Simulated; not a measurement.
# As2I6, a composed functional: a self-consistent calculation at fixed positions

Program: an electronic-structure code (development build), plane waves with its own PAW datasets. The cell is disordered. It was generated, and needn't be a real material.

## Input

Lengths are in Å, energies in eV and positions fractional. Keys for the starting density, mixing and convergence are left out.

```yaml
crystal:
  lattice:
    - [6.580299, -0.292499, 0.632197]
    - [-0.411092, 7.964145, 0.612275]
    - [-1.024194, -0.094363, 6.691895]
  atoms:
    - { symbol: As, position: [0.251917, 0.662591, 0.371246] }
    - { symbol: As, position: [0.8148, 0.561945, 0.644349] }
    - { symbol: I, position: [0.380458, 0.632981, 0.88052] }
    - { symbol: I, position: [0.776651, 0.423323, 0.168898] }
    - { symbol: I, position: [0.130535, 0.23864, 0.725289] }
    - { symbol: I, position: [0.75212, 0.002229, 0.424131] }
    - { symbol: I, position: [0.28325, 0.172188, 0.239428] }
    - { symbol: I, position: [0.949972, 0.852503, 0.991641] }
kpoints:
  mp_grid: { grid: [3, 3, 3], shift: [0.5, 0.5, 0.5] }
magnetization:
  spin_polarized: false
scf:
  occupations: { method: fermi_dirac }
  lower_state_search: "off"
hamiltonian:
  pseudopotentials: { kind: paw }
  xc: { exchange: { b88: 0.5, rpw86: 0.5 }, correlation: lyp }
basis:
  ecutwfc: 420
```

## Result

- Free energy: -55027.3542 eV per cell, -6878.4193 eV per atom (its zero depends on the PAW datasets)
- Energy extrapolated to zero smearing: -55027.1527 eV per cell
- Valence electrons: 132
- k-points at the start of the run: 14
- Spin: not polarised

Electrons near each atom are the smooth valence density's integral over a sphere (radii in Å: As 1.40, I 1.40). The spheres may overlap, only waves up to 11 Å⁻¹ are summed, and the values aren't ionic charges.

| Atom | Electrons |
|---|---|
| As 1 | 13.35 |
| As 2 | 13.33 |
| I 3 | 14.93 |
| I 4 | 14.93 |
| I 5 | 14.90 |
| I 6 | 14.92 |
| I 7 | 14.92 |
| I 8 | 14.90 |

Long-wave Fourier components of the smooth valence density, as its integral over the cell times exp(-iG·r), in electrons:

| h k l | d, Å | Re | Im |
|---|---|---|---|
| 0 1 0 | 7.950 | -11.0 | 4.41 |
| 0 0 1 | 6.746 | 1.02 | -8.31 |
| 1 0 0 | 6.583 | 18.2 | -2.55 |
| 0 1 1 | 5.317 | -12.9 | -4.96 |
| 1 -1 0 | 5.295 | 13.4 | 2.69 |
| 0 1 -1 | 4.986 | 3.04 | 17.8 |
| 1 1 0 | 4.873 | 1.92 | -3.61 |
| 1 0 -1 | 4.833 | -0.64 | -13.6 |
| 1 0 1 | 4.599 | 4.37 | 1.83 |
| 1 -1 -1 | 4.344 | 26.6 | -27.6 |
| 1 -1 1 | 4.006 | -0.72 | 1.16 |
| 0 2 0 | 3.975 | -1.43 | -20.9 |
| 1 1 1 | 3.956 | 24.8 | -8.74 |
| 1 1 -1 | 3.944 | 1.65 | 1.17 |

This state isn't known to be the ground state.
